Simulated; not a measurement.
# S2Hg3NaBO5, PBEsol: a self-consistent calculation at fixed positions

Program: an electronic-structure code (development build), plane waves with its own PAW datasets. The cell is a crystal's, with a point defect. It was generated, and needn't be a real material.

## Input

Lengths are in Å, energies in eV and positions fractional. Keys for the starting density, mixing and convergence are left out.

```yaml
crystal:
  lattice:
    - [2.713575, 4.844226, -0.098847]
    - [-2.746405, 4.86318, -0.01715]
    - [-0.10301, -0.084442, 6.960729]
  atoms:
    - { symbol: S, position: [0.336865, 0.348762, 0.178103] }
    - { symbol: S, position: [0.656376, 0.671281, 0.786605] }
    - { symbol: Hg, position: [0.32186, 0.327443, 0.605256] }
    - { symbol: Hg, position: [0.665543, 0.66191, 0.402003] }
    - { symbol: Na, position: [0.04105, 0.980005, 0.494902] }
    - { symbol: B, position: [0.20326, 0.206863, 0.281452] }
    - { symbol: O, position: [0.611609, 0.179081, 0.274344] }
    - { symbol: O, position: [0.186141, 0.619125, 0.27743] }
    - { symbol: O, position: [0.378065, 0.810339, 0.693218] }
    - { symbol: O, position: [0.794178, 0.804849, 0.707119] }
    - { symbol: O, position: [0.822185, 0.385237, 0.733579] }
    - { symbol: Hg, position: [0.015347, 0.979533, 0.030582] }
kpoints:
  mp_grid: { grid: [4, 4, 3], shift: [0.0, 0.0, 0.0] }
magnetization:
  spin_polarized: false
scf:
  occupations: { method: gaussian, width: 0.0269 }
  lower_state_search: "off"
hamiltonian:
  pseudopotentials: { kind: paw }
  xc: pbesol
basis:
  ecutwfc: 420
```

## Result

- Free energy: -47195.3985 eV per cell, -3932.9499 eV per atom (its zero depends on the PAW datasets)
- Energy extrapolated to zero smearing: -47195.3977 eV per cell
- Valence electrons: 114
- k-points at the start of the run: 26
- Spin: not polarised

Electrons near each atom are the smooth valence density's integral over a sphere (radii in Å: S 1.32, Hg 1.40, Na 1.40, B 1.15, O 0.95). The spheres may overlap, only waves up to 11 Å⁻¹ are summed, and the values aren't ionic charges.

| Atom | Electrons |
|---|---|
| S 1 | 8.43 |
| S 2 | 9.60 |
| Hg 3 | 18.47 |
| Hg 4 | 18.53 |
| Na 5 | 8.53 |
| B 6 | 3.17 |
| O 7 | 5.93 |
| O 8 | 5.91 |
| O 9 | 5.97 |
| O 10 | 5.96 |
| O 11 | 5.98 |
| Hg 12 | 18.44 |

Long-wave Fourier components of the smooth valence density, as its integral over the cell times exp(-iG·r), in electrons:

| h k l | d, Å | Re | Im |
|---|---|---|---|
| 0 0 1 | 6.957 | -22.7 | 0.00 |
| 1 1 0 | 4.853 | 3.50 | 0.25 |
| 0 1 0 | 4.772 | 2.07 | 5.95 |
| 1 0 0 | 4.742 | 2.56 | -1.57 |
| 1 1 -1 | 4.026 | 13.8 | 10.5 |
| 1 0 -1 | 3.989 | 17.7 | 1.56 |
| 0 1 1 | 3.962 | 19.3 | -3.54 |
| 1 1 1 | 3.936 | 25.0 | -3.71 |
| 0 1 -1 | 3.910 | 15.5 | 0.36 |
| 1 0 1 | 3.851 | 19.1 | -1.36 |
| 0 0 2 | 3.478 | 0.54 | -9.00 |
| 1 1 -2 | 2.860 | -3.12 | -2.07 |
| 1 0 -2 | 2.857 | 37.4 | -1.70 |
| 0 1 2 | 2.830 | 0.21 | -4.80 |

This state isn't known to be the ground state.
